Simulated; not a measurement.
# Y2Sb2Ni2, r2SCAN: a self-consistent calculation at fixed positions

Program: an electronic-structure code (development build), plane waves with its own PAW datasets. The cell is a slab in vacuum. It was generated, and needn't be a real material.

## Input

Lengths are in Å, energies in eV and positions fractional. Keys for the starting density, mixing and convergence are left out.

```yaml
crystal:
  lattice:
    - [6.438802, 0.0, 0.0]
    - [0.125554, 4.557663, 0.0]
    - [0.0, 0.0, 19.51509919]
  atoms:
    - { symbol: "Y", position: [0.773621, 0.748166, 0.43556017], spin: 0.0 }
    - { symbol: "Y", position: [0.240233, 0.272018, 0.56199445], spin: 0.0 }
    - { symbol: Sb, position: [0.269745, 0.756285, 0.44503682], spin: 0.0 }
    - { symbol: Sb, position: [0.745621, 0.263931, 0.55003791], spin: 0.0 }
    - { symbol: Ni, position: [0.499165, 0.260515, 0.44717924], spin: 2.0 }
    - { symbol: Ni, position: [0.979294, 0.777587, 0.56443983], spin: 2.0 }
kpoints:
  mp_grid: { grid: [3, 4, 1], shift: [0.0, 0.0, 0.0] }
magnetization:
  spin_polarized: true
scf:
  occupations: { method: methfessel_paxton, width: 0.0276 }
hamiltonian:
  pseudopotentials: { kind: paw }
  xc: r2scan
efield:
  axis: 3
  dipole_correction: true
  amplitude: -0.155
basis:
  ecutwfc: 500
```

## Result

- Free energy: -32408.9905 eV per cell, -5401.4984 eV per atom (its zero depends on the PAW datasets)
- Energy extrapolated to zero smearing: -32408.9905 eV per cell
- Valence electrons: 88
- k-points at the start of the run: 7
- Spin: collinear
- Total spin moment of the cell: about 0.0 μB

Electrons near each atom are the smooth valence density's integral over a sphere (radii in Å: Y 1.40, Sb 1.40, Ni 1.38). The spheres may overlap, only waves up to 11 Å⁻¹ are summed, and the values aren't ionic charges. The spin moments are the program's own, from other spheres that don't overlap.

| Atom | Electrons | Spin moment, μB |
|---|---|---|
| Y 1 | 8.76 | -0.05 |
| Y 2 | 8.78 | -0.10 |
| Sb 3 | 13.15 | 0.03 |
| Sb 4 | 13.21 | 0.00 |
| Ni 5 | 17.58 | 0.18 |
| Ni 6 | 17.44 | 0.39 |

Long-wave Fourier components of the smooth valence density, as its integral over the cell times exp(-iG·r), in electrons:

| h k l | d, Å | Re | Im |
|---|---|---|---|
| 0 0 1 | 19.515 | -81.1 | 0.68 |
| 0 0 2 | 9.758 | 62.4 | -1.02 |
| 0 0 3 | 6.505 | -36.5 | 0.83 |
| 1 0 0 | 6.436 | -0.28 | 2.06 |
| 1 0 1 | 6.112 | -2.11 | 10.2 |
| 1 0 -1 | 6.112 | 3.59 | -14.2 |
| 1 0 2 | 5.373 | 3.50 | -20.5 |
| 1 0 -2 | 5.373 | -7.40 | 23.9 |
| 0 0 4 | 4.879 | 9.09 | -0.06 |
| 1 0 3 | 4.575 | -4.12 | 27.1 |
| 1 0 -3 | 4.575 | 11.1 | -29.8 |
| 0 1 0 | 4.558 | 0.02 | -0.09 |
| 0 1 1 | 4.438 | 1.77 | 1.24 |
| 0 1 -1 | 4.438 | -1.71 | 0.06 |

This state isn't known to be the ground state.
